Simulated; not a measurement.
# Lu2I2O2, a composed functional: a self-consistent calculation at fixed positions

Program: an electronic-structure code (development build), plane waves with its own PAW datasets. The cell is strained, with displaced atoms. It was generated, and needn't be a real material.

## Input

Lengths are in Å, energies in eV and positions fractional. Keys for the starting density, mixing and convergence are left out.

```yaml
crystal:
  lattice:
    - [3.680858, -0.029812, -0.103044]
    - [-0.029812, 3.758034, 0.097525]
    - [-0.2454, 0.232255, 9.068045]
  atoms:
    - { symbol: Lu, position: [0.719252, 0.732359, 0.383451] }
    - { symbol: Lu, position: [0.255001, 0.254768, 0.60954] }
    - { symbol: I, position: [0.249106, 0.269031, 0.172748] }
    - { symbol: I, position: [0.759695, 0.680411, 0.818826] }
    - { symbol: O, position: [0.785126, 0.2373, 0.488224] }
    - { symbol: O, position: [0.222023, 0.743242, 0.481526] }
kpoints:
  mp_grid: { grid: [5, 5, 2], shift: [0.0, 0.5, 0.5] }
magnetization:
  spin_polarized: false
scf:
  occupations: { method: fermi_dirac, width: 0.0413 }
  lower_state_search: "off"
hamiltonian:
  pseudopotentials: { kind: paw }
  xc: { exchange: { rpbe: 0.47, b88: 0.53 }, correlation: pbe }
basis:
  ecutwfc: 420
```

## Result

- Free energy: -45717.8478 eV per cell, -7619.6413 eV per atom (its zero depends on the PAW datasets)
- Energy extrapolated to zero smearing: -45717.8478 eV per cell
- Valence electrons: 96
- k-points at the start of the run: 25
- Spin: not polarised

Electrons near each atom are the smooth valence density's integral over a sphere (radii in Å: Lu 1.40, I 1.40, O 0.95). The spheres may overlap, only waves up to 11 Å⁻¹ are summed, and the values aren't ionic charges.

| Atom | Electrons |
|---|---|
| Lu 1 | 23.44 |
| Lu 2 | 23.22 |
| I 3 | 15.20 |
| I 4 | 15.18 |
| O 5 | 5.89 |
| O 6 | 5.89 |

Long-wave Fourier components of the smooth valence density, as its integral over the cell times exp(-iG·r), in electrons:

| h k l | d, Å | Re | Im |
|---|---|---|---|
| 0 0 1 | 9.049 | -33.4 | -1.58 |
| 0 0 2 | 4.524 | 0.66 | 1.44 |
| 0 1 0 | 3.754 | -9.06 | -1.14 |
| 1 0 0 | 3.676 | -1.53 | -0.41 |
| 0 1 1 | 3.532 | 4.00 | -2.59 |
| 1 0 -1 | 3.473 | -1.81 | -2.20 |
| 0 1 -1 | 3.407 | -5.79 | 1.78 |
| 1 0 1 | 3.343 | 4.88 | 2.59 |
| 0 0 3 | 3.016 | -10.3 | -2.99 |
| 0 1 2 | 2.964 | -45.9 | -5.43 |
| 1 0 -2 | 2.932 | 49.5 | -0.33 |
| 0 1 -2 | 2.819 | 50.7 | 1.70 |
| 1 0 2 | 2.780 | -45.9 | -4.14 |
| 1 -1 0 | 2.645 | 40.4 | -1.19 |

This state isn't known to be the ground state.
